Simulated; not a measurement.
# HoGa3, r2SCAN: a self-consistent calculation at fixed positions

Program: an electronic-structure code (development build), plane waves with its own PAW datasets. The cell is strained, with displaced atoms. It was generated, and needn't be a real material.

## Input

Lengths are in Å, energies in eV and positions fractional. Keys for the starting density, mixing and convergence are left out.

```yaml
crystal:
  lattice:
    - [4.276271, -0.071996, 0.073969]
    - [-0.071996, 4.271045, -0.004084]
    - [0.073969, -0.004084, 4.352422]
  atoms:
    - { symbol: Ho, position: [0.031693, 0.937322, 0.043096], spin: 4.0 }
    - { symbol: Ga, position: [0.938308, 0.444964, 0.493743] }
    - { symbol: Ga, position: [0.503717, 0.039135, 0.508221] }
    - { symbol: Ga, position: [0.513249, 0.46327, 0.007828] }
kpoints:
  mp_grid: { grid: [4, 4, 4], shift: [0.0, 0.5, 0.0] }
magnetization:
  spin_polarized: true
scf:
  occupations: { method: fermi_dirac }
hamiltonian:
  pseudopotentials: { kind: paw }
  xc: r2scan
basis:
  ecutwfc: 500
```

## Result

- Free energy: -22704.5218 eV per cell, -5676.1304 eV per atom (its zero depends on the PAW datasets)
- Energy extrapolated to zero smearing: -22704.4825 eV per cell
- Valence electrons: 60
- k-points at the start of the run: 32
- Spin: collinear
- Total spin moment of the cell: about 3.8 μB

Electrons near each atom are the smooth valence density's integral over a sphere (radii in Å: Ho 1.40, Ga 1.40). The spheres may overlap, only waves up to 11 Å⁻¹ are summed, and the values aren't ionic charges. The spin moments are the program's own, from other spheres that don't overlap.

| Atom | Electrons | Spin moment, μB |
|---|---|---|
| Ho 1 | 18.89 | 3.86 |
| Ga 2 | 12.06 | -0.01 |
| Ga 3 | 12.04 | -0.01 |
| Ga 4 | 12.00 | -0.02 |

Long-wave Fourier components of the smooth valence density, as its integral over the cell times exp(-iG·r), in electrons:

| h k l | d, Å | Re | Im |
|---|---|---|---|
| 0 0 1 | 4.351 | 5.19 | -4.84 |
| 1 0 0 | 4.273 | 4.64 | 1.89 |
| 0 1 0 | 4.269 | 5.05 | -2.32 |
| 1 0 1 | 3.102 | 3.81 | -9.53 |
| 1 -1 0 | 3.072 | 1.85 | -12.9 |
| 0 1 -1 | 3.049 | 1.55 | 10.4 |
| 0 1 1 | 3.046 | 4.12 | 6.12 |
| 1 0 -1 | 2.998 | 4.76 | -1.56 |
| 1 1 0 | 2.970 | 6.53 | 0.25 |
| 1 -1 1 | 2.540 | 31.6 | -9.79 |
| 1 -1 -1 | 2.480 | 34.6 | -3.55 |
| 1 1 1 | 2.480 | 32.9 | 3.01 |
| 1 1 -1 | 2.427 | 31.8 | 9.98 |
| 0 0 2 | 2.175 | 30.8 | -6.16 |

This state isn't known to be the ground state. An open f shell has many self-consistent states, and a run often ends in a higher one.
